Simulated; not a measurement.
# Si2Pt2La, r2SCAN: a self-consistent calculation at fixed positions

Program: an electronic-structure code (development build), plane waves with its own PAW datasets. The cell matches entry 1538217 of the Crystallography Open Database, at 1.004 times its volume per atom.

## Input

Lengths are in Å, energies in eV and positions fractional. Keys for the starting density, mixing and convergence are left out.

```yaml
crystal:
  lattice:
    - [0.0, 4.292334, 0.0]
    - [4.292334, 0.0, 0.0]
    - [2.146167, 2.146167, -4.920099]
  atoms:
    - { symbol: Si, position: [0.375, 0.375, 0.25] }
    - { symbol: Si, position: [0.625, 0.625, 0.75] }
    - { symbol: Pt, position: [0.75, 0.25, 0.5] }
    - { symbol: Pt, position: [0.25, 0.75, 0.5] }
    - { symbol: La, position: [0.0, 0.0, 0.0] }
kpoints:
  mp_grid: { grid: [5, 5, 4], shift: [0.0, 0.0, 0.0] }
magnetization:
  spin_polarized: false
scf:
  occupations: { method: fermi_dirac }
  lower_state_search: "off"
hamiltonian:
  pseudopotentials: { kind: paw }
  xc: r2scan
basis:
  ecutwfc: 500
```

## Result

- Free energy: -32621.8383 eV per cell, -6524.3677 eV per atom (its zero depends on the PAW datasets)
- Energy extrapolated to zero smearing: -32621.7962 eV per cell
- Valence electrons: 55
- k-points at the start of the run: 33
- Spin: not polarised

Electrons near each atom are the smooth valence density's integral over a sphere (radii in Å: Si 1.40, Pt 1.40, La 1.40). The spheres may overlap, only waves up to 11 Å⁻¹ are summed, and the values aren't ionic charges.

| Atom | Electrons |
|---|---|
| Si 1 | 3.73 |
| Si 2 | 3.73 |
| Pt 3 | 17.24 |
| Pt 4 | 17.24 |
| La 5 | 8.22 |

Long-wave Fourier components of the smooth valence density, as its integral over the cell times exp(-iG·r), in electrons:

| h k l | d, Å | Re | Im |
|---|---|---|---|
| 0 0 1 | 4.920 | -22.3 | 0.00 |
| 0 1 0 | 3.934 | 3.12 | 0.00 |
| 0 1 1 | 3.934 | 3.12 | 0.00 |
| 1 0 0 | 3.934 | 3.12 | 0.00 |
| 1 0 1 | 3.934 | 3.12 | 0.00 |
| 1 1 1 | 3.035 | -15.9 | 0.00 |
| 1 -1 0 | 3.035 | -15.9 | 0.00 |
| 0 1 2 | 2.606 | 3.87 | 0.00 |
| 0 1 -1 | 2.606 | 3.87 | 0.00 |
| 1 0 2 | 2.606 | 3.87 | 0.00 |
| 1 0 -1 | 2.606 | 3.87 | 0.00 |
| 1 1 0 | 2.583 | 21.5 | 0.00 |
| 1 1 2 | 2.583 | 21.5 | 0.00 |
| 1 -1 1 | 2.583 | 21.5 | 0.00 |

This state isn't known to be the ground state.
